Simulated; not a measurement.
# Li8Pb3, r2SCAN: a self-consistent calculation at fixed positions

Program: an electronic-structure code (development build), plane waves with its own PAW datasets. The cell is strained, with displaced atoms. It was generated, and needn't be a real material.

## Input

Lengths are in Å, energies in eV and positions fractional. Keys for the starting density, mixing and convergence are left out.

```yaml
crystal:
  lattice:
    - [-0.030355, 4.713347, 0.012199]
    - [4.100591, -2.382964, -0.023656]
    - [2.768688, -0.04492, -10.597891]
  atoms:
    - { symbol: Li, position: [0.152117, 0.398484, 0.457053] }
    - { symbol: Li, position: [0.82235, 0.611792, 0.565506] }
    - { symbol: Li, position: [0.990218, 0.092123, 0.740584] }
    - { symbol: Li, position: [0.89326, 0.826634, 0.272941] }
    - { symbol: Pb, position: [0.39465, 0.91522, 0.623285] }
    - { symbol: Pb, position: [0.581493, 0.131713, 0.36036] }
    - { symbol: Pb, position: [0.988933, 0.99044, 0.005511] }
    - { symbol: Li, position: [0.279785, 0.49077, 0.167525] }
    - { symbol: Li, position: [0.784106, 0.526308, 0.808393] }
    - { symbol: Li, position: [0.298807, 0.641354, 0.901646] }
    - { symbol: Li, position: [0.635267, 0.223034, 0.082184] }
kpoints:
  mp_grid: { grid: [5, 5, 2], shift: [0.5, 0.0, 0.0] }
magnetization:
  spin_polarized: false
scf:
  occupations: { method: fermi_dirac, width: 0.0339 }
  lower_state_search: "off"
hamiltonian:
  pseudopotentials: { kind: paw }
  xc: r2scan
basis:
  ecutwfc: 500
```

## Result

- Free energy: -37406.7287 eV per cell, -3400.6117 eV per atom (its zero depends on the PAW datasets)
- Energy extrapolated to zero smearing: -37406.7246 eV per cell
- Valence electrons: 66
- k-points at the start of the run: 26
- Spin: not polarised

Electrons near each atom are the smooth valence density's integral over a sphere (radii in Å: Li 1.40, Pb 1.40). The spheres may overlap, only waves up to 11 Å⁻¹ are summed, and the values aren't ionic charges.

| Atom | Electrons |
|---|---|
| Li 1 | 2.66 |
| Li 2 | 2.80 |
| Li 3 | 2.71 |
| Li 4 | 2.71 |
| Pb 5 | 12.23 |
| Pb 6 | 12.19 |
| Pb 7 | 12.20 |
| Li 8 | 2.53 |
| Li 9 | 2.57 |
| Li 10 | 2.71 |
| Li 11 | 2.71 |

Long-wave Fourier components of the smooth valence density, as its integral over the cell times exp(-iG·r), in electrons:

| h k l | d, Å | Re | Im |
|---|---|---|---|
| 0 0 1 | 10.586 | -3.36 | -0.55 |
| 0 0 2 | 5.293 | 7.46 | -1.37 |
| 1 -1 0 | 4.067 | -7.44 | -3.09 |
| 0 1 1 | 4.056 | -9.32 | 0.97 |
| 1 0 0 | 4.027 | -2.30 | 0.67 |
| 1 -1 -1 | 3.983 | 19.1 | 3.88 |
| 0 1 0 | 3.948 | 18.6 | -0.97 |
| 1 0 1 | 3.933 | 22.0 | 3.46 |
| 0 1 2 | 3.645 | 13.7 | -2.77 |
| 1 -1 1 | 3.634 | 17.8 | 2.97 |
| 1 0 -1 | 3.615 | 9.44 | -1.34 |
| 0 0 3 | 3.529 | 17.5 | 0.58 |
| 1 -1 -2 | 3.462 | 5.62 | 1.20 |
| 0 1 -1 | 3.423 | 7.99 | 0.79 |

This state isn't known to be the ground state.
